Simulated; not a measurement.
# O2Pr, a composed functional: a self-consistent calculation at fixed positions

Program: an electronic-structure code (development build), plane waves with its own PAW datasets. The cell matches entry 1541458 of the Crystallography Open Database, at 1.008 times its volume per atom.

## Input

Lengths are in Å, energies in eV and positions fractional. Keys for the starting density, mixing and convergence are left out.

```yaml
crystal:
  lattice:
    - [0.0, 2.704406, 2.704406]
    - [2.704406, 0.0, 2.704406]
    - [2.704406, 2.704406, 0.0]
  atoms:
    - { symbol: O, position: [0.25, 0.25, 0.25] }
    - { symbol: O, position: [0.75, 0.75, 0.75] }
    - { symbol: Pr, position: [0.0, 0.0, 0.0], spin: 2.0 }
kpoints:
  mp_grid: { grid: [6, 6, 6], shift: [0, 0, 0] }
magnetization:
  spin_polarized: true
scf:
  occupations: { method: gaussian, width: 0.0369 }
hamiltonian:
  pseudopotentials: { kind: paw }
  xc: { preset: r2scan0, exx: 0.301 }
basis:
  ecutwfc: 500
```

## Result

- Free energy: -8087.5659 eV per cell, -2695.8553 eV per atom (its zero depends on the PAW datasets)
- Energy extrapolated to zero smearing: -8087.5659 eV per cell
- Valence electrons: 25
- k-points at the start of the run: 16
- Spin: collinear
- Total spin moment of the cell: about 1.0 μB

Electrons near each atom are the smooth valence density's integral over a sphere (radii in Å: O 0.95, Pr 1.40). The spheres may overlap, only waves up to 11 Å⁻¹ are summed, and the values aren't ionic charges. The spin moments are the program's own, from other spheres that don't overlap.

| Atom | Electrons | Spin moment, μB |
|---|---|---|
| O 1 | 5.77 | -0.06 |
| O 2 | 5.77 | -0.06 |
| Pr 3 | 10.30 | 1.07 |

Long-wave Fourier components of the smooth valence density, as its integral over the cell times exp(-iG·r), in electrons:

| h k l | d, Å | Re | Im |
|---|---|---|---|
| 0 0 1 | 3.123 | 5.73 | 0.00 |
| 0 1 0 | 3.123 | 5.73 | 0.00 |
| 1 0 0 | 3.123 | 5.73 | 0.00 |
| 1 1 1 | 3.123 | 5.73 | 0.00 |
| 0 1 1 | 2.704 | -3.98 | 0.00 |
| 1 0 1 | 2.704 | -3.97 | 0.00 |
| 1 1 0 | 2.704 | -3.97 | 0.00 |
| 0 1 -1 | 1.912 | 7.62 | 0.00 |
| 1 0 -1 | 1.912 | 7.59 | 0.00 |
| 1 1 2 | 1.912 | 7.59 | 0.00 |
| 1 2 1 | 1.912 | 7.59 | 0.00 |
| 1 -1 0 | 1.912 | 7.59 | 0.00 |
| 2 1 1 | 1.912 | 7.57 | 0.00 |
| 0 1 2 | 1.631 | 0.81 | 0.00 |

This state isn't known to be the ground state. A hybrid can settle in a wrong state on a partly filled d or f shell, so these values are doubtful.
